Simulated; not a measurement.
# Si2HfCr2, PBE: a self-consistent calculation at fixed positions

Program: an electronic-structure code (development build), plane waves with its own PAW datasets. The cell is a known structure type with other elements put in, then strained and with its atoms displaced. It was generated, and needn't be a real material.

## Input

Lengths are in Å, energies in eV and positions fractional. Keys for the starting density, mixing and convergence are left out.

```yaml
crystal:
  lattice:
    - [-0.003197, 3.810228, -0.02111]
    - [3.801351, -0.003197, 0.015819]
    - [1.877531, 1.932269, -5.261904]
  atoms:
    - { symbol: Si, position: [0.381294, 0.375498, 0.232771] }
    - { symbol: Si, position: [0.606547, 0.61937, 0.776441] }
    - { symbol: Hf, position: [0.002768, 0.999509, 0.992897] }
    - { symbol: Cr, position: [0.773127, 0.283082, 0.488755] }
    - { symbol: Cr, position: [0.265474, 0.763015, 0.50143] }
kpoints:
  mp_grid: { grid: [5, 5, 4], shift: [0.0, 0.5, 0.0] }
magnetization:
  spin_polarized: false
scf:
  occupations: { method: fermi_dirac }
  lower_state_search: "off"
hamiltonian:
  pseudopotentials: { kind: paw }
  xc: pbe
basis:
  ecutwfc: 420
```

## Result

- Free energy: -23750.0235 eV per cell, -4750.0047 eV per atom (its zero depends on the PAW datasets)
- Energy extrapolated to zero smearing: -23749.9195 eV per cell
- Valence electrons: 62
- k-points at the start of the run: 51
- Spin: not polarised

Electrons near each atom are the smooth valence density's integral over a sphere (radii in Å: Si 1.40, Hf 1.40, Cr 1.40). The spheres may overlap, only waves up to 11 Å⁻¹ are summed, and the values aren't ionic charges.

| Atom | Electrons |
|---|---|
| Si 1 | 3.96 |
| Si 2 | 3.87 |
| Hf 3 | 23.80 |
| Cr 4 | 13.76 |
| Cr 5 | 13.75 |

Long-wave Fourier components of the smooth valence density, as its integral over the cell times exp(-iG·r), in electrons:

| h k l | d, Å | Re | Im |
|---|---|---|---|
| 0 0 1 | 5.259 | -1.25 | 0.22 |
| 1 0 1 | 3.595 | 17.1 | 0.48 |
| 0 1 0 | 3.584 | 15.5 | 0.21 |
| 1 0 0 | 3.570 | 17.2 | -0.50 |
| 0 1 1 | 3.566 | 17.1 | 0.91 |
| 1 -1 0 | 2.693 | 0.23 | -0.70 |
| 1 1 1 | 2.689 | 0.70 | 4.62 |
| 0 0 2 | 2.629 | 31.2 | 2.55 |
| 1 0 2 | 2.594 | 15.4 | 1.17 |
| 0 1 -1 | 2.588 | 18.1 | -0.88 |
| 0 1 2 | 2.567 | 16.3 | 1.39 |
| 1 0 -1 | 2.566 | 15.0 | -0.71 |
| 1 -1 1 | 2.410 | 30.4 | 1.21 |
| 1 1 2 | 2.396 | 30.0 | -2.12 |

This state isn't known to be the ground state.
